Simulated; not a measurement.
# SrO6GeTe, PBE: a self-consistent calculation at fixed positions

Program: an electronic-structure code (development build), plane waves with its own PAW datasets. The cell is strained, with displaced atoms. It was generated, and needn't be a real material.

## Input

Lengths are in Å, energies in eV and positions fractional. Keys for the starting density, mixing and convergence are left out.

```yaml
crystal:
  lattice:
    - [2.598683, 4.650518, -0.137483]
    - [-2.432156, 4.554374, -0.033903]
    - [-0.110497, -0.105558, 5.642696]
  atoms:
    - { symbol: Sr, position: [0.971844, 0.976884, 0.999763] }
    - { symbol: O, position: [0.392456, 0.593338, 0.302745] }
    - { symbol: O, position: [0.973697, 0.42496, 0.33558] }
    - { symbol: O, position: [0.641936, 0.985579, 0.286377] }
    - { symbol: O, position: [0.982461, 0.636545, 0.630344] }
    - { symbol: O, position: [0.588022, 0.349945, 0.669758] }
    - { symbol: O, position: [0.387729, 0.979743, 0.692211] }
    - { symbol: Ge, position: [0.695922, 0.642802, 0.475549] }
    - { symbol: Te, position: [0.33856, 0.34284, 0.501598] }
kpoints:
  mp_grid: { grid: [4, 4, 3], shift: [0.0, 0.0, 0.5] }
magnetization:
  spin_polarized: false
scf:
  occupations: { method: fermi_dirac, width: 0.0827 }
  lower_state_search: "off"
hamiltonian:
  pseudopotentials: { kind: paw }
  xc: pbe
basis:
  ecutwfc: 420
```

## Result

- Free energy: -18218.6192 eV per cell, -2024.2910 eV per atom (its zero depends on the PAW datasets)
- Energy extrapolated to zero smearing: -18218.6192 eV per cell
- Valence electrons: 76
- k-points at the start of the run: 26
- Spin: not polarised

Electrons near each atom are the smooth valence density's integral over a sphere (radii in Å: Sr 1.40, O 0.95, Ge 1.40, Te 1.40). The spheres may overlap, only waves up to 11 Å⁻¹ are summed, and the values aren't ionic charges.

| Atom | Electrons |
|---|---|
| Sr 1 | 7.94 |
| O 2 | 5.80 |
| O 3 | 6.08 |
| O 4 | 5.69 |
| O 5 | 5.98 |
| O 6 | 6.05 |
| O 7 | 5.62 |
| Ge 8 | 15.44 |
| Te 9 | 16.15 |

Long-wave Fourier components of the smooth valence density, as the integral over the cell of the density times exp(-iG·r), in electrons:

| h k l | d, Å | Re | Im |
|---|---|---|---|
| 0 0 1 | 5.636 | -32.0 | -3.06 |
| 1 1 0 | 4.598 | -9.96 | 6.28 |
| 1 0 0 | 4.478 | -9.08 | 3.40 |
| 0 1 0 | 4.344 | -12.0 | 1.36 |
| 1 1 -1 | 3.628 | 18.6 | -1.56 |
| 1 0 -1 | 3.600 | 10.3 | 0.10 |
| 1 1 1 | 3.501 | 16.6 | 0.81 |
| 0 1 1 | 3.469 | 24.0 | 4.21 |
| 1 0 1 | 3.420 | 16.6 | -1.32 |
| 0 1 -1 | 3.413 | 18.8 | -2.75 |
| 0 0 2 | 2.818 | 6.46 | 0.12 |
| 2 1 0 | 2.660 | 6.49 | -3.82 |
| 1 2 0 | 2.576 | 11.8 | -1.59 |
| 1 -1 0 | 2.513 | 9.51 | -3.69 |

This state isn't known to be the ground state.
